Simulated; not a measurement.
# Ba2V2O6, r2SCAN +U: a self-consistent calculation at fixed positions

Program: an electronic-structure code (development build), plane waves with its own PAW datasets. The cell is a known structure type with other elements put in, at an estimated volume. It was generated, and needn't be a real material.

## Input

Lengths are in Å, energies in eV and positions fractional. Keys for the starting density, mixing and convergence are left out.

```yaml
crystal:
  lattice:
    - [4.03837297, 0.0, 0.0]
    - [0.02269556, 8.0767054, 0.0]
    - [0.01134778, 0.01131737, 4.03834358]
  atoms:
    - { symbol: Ba, position: [0.0, 0.0, 0.0] }
    - { symbol: Ba, position: [0.0, 0.5, 0.0] }
    - { symbol: V, position: [0.4872, 0.2436, 0.4872], spin: 2.0 }
    - { symbol: V, position: [0.4872, 0.7436, 0.4872], spin: -2.0 }
    - { symbol: O, position: [0.5109, 0.25545, 0.0193] }
    - { symbol: O, position: [0.5109, 0.75545, 0.0193] }
    - { symbol: O, position: [0.0193, 0.25545, 0.5109] }
    - { symbol: O, position: [0.0193, 0.75545, 0.5109] }
    - { symbol: O, position: [0.5109, 0.00965, 0.5109] }
    - { symbol: O, position: [0.5109, 0.50965, 0.5109] }
  symmetry: { detect: false, time_reversal: true }
kpoints:
  mp_grid: { grid: [5, 3, 5], shift: [0.5, 0.0, 0.5] }
magnetization:
  spin_polarized: true
scf:
  occupations: { method: fermi_dirac }
  lower_state_search: "off"
hamiltonian:
  pseudopotentials: { kind: paw }
  xc: r2scan
  hubbard:
    projectors: all-electron-ortho-atomic
    sites: [{ species: V, l: d, u: 3.81, j: 0.88 }]
basis:
  ecutwfc: 500
```

## Result

- Free energy: -21183.3850 eV per cell, -2118.3385 eV per atom (its zero depends on the PAW datasets)
- Energy extrapolated to zero smearing: -21183.3841 eV per cell
- Valence electrons: 82
- k-points at the start of the run: 38
- Spin: collinear
- Total spin moment of the cell: about 0.0 μB

Electrons near each atom are the smooth valence density's integral over a sphere (radii in Å: Ba 1.40, V 1.40, O 0.95). The spheres may overlap, only waves up to 11 Å⁻¹ are summed, and the values aren't ionic charges. The spin moments are the program's own, from other spheres that don't overlap.

| Atom | Electrons | Spin moment, μB |
|---|---|---|
| Ba 1 | 7.41 | 0.00 |
| Ba 2 | 7.41 | 0.00 |
| V 3 | 12.77 | 0.83 |
| V 4 | 12.77 | -0.83 |
| O 5 | 5.72 | -0.02 |
| O 6 | 5.72 | 0.02 |
| O 7 | 5.72 | -0.02 |
| O 8 | 5.72 | 0.02 |
| O 9 | 5.72 | -0.02 |
| O 10 | 5.72 | 0.02 |

Long-wave Fourier components of the smooth valence density, as the integral over the cell of the density times exp(-iG·r), in electrons:

| h k l | d, Å | Re | Im |
|---|---|---|---|
| 0 0 1 | 4.038 | -19.0 | -1.43 |
| 1 0 0 | 4.038 | -19.0 | -1.43 |
| 0 2 0 | 4.038 | -19.0 | -1.43 |
| 1 0 1 | 2.860 | 13.0 | 4.74 |
| 0 2 1 | 2.860 | 13.0 | 4.74 |
| 1 2 0 | 2.860 | 13.0 | 4.74 |
| 1 0 -1 | 2.852 | 13.2 | 0.00 |
| 0 2 -1 | 2.852 | 13.2 | 0.00 |
| 1 -2 0 | 2.852 | 13.2 | 0.00 |
| 1 2 1 | 2.338 | 12.3 | -8.99 |
| 1 -2 -1 | 2.329 | 12.4 | 3.00 |
| 1 2 -1 | 2.329 | 12.4 | -3.00 |
| 1 -2 1 | 2.329 | 12.4 | -3.00 |
| 0 0 2 | 2.019 | 31.4 | -1.38 |

This state isn't known to be the ground state.
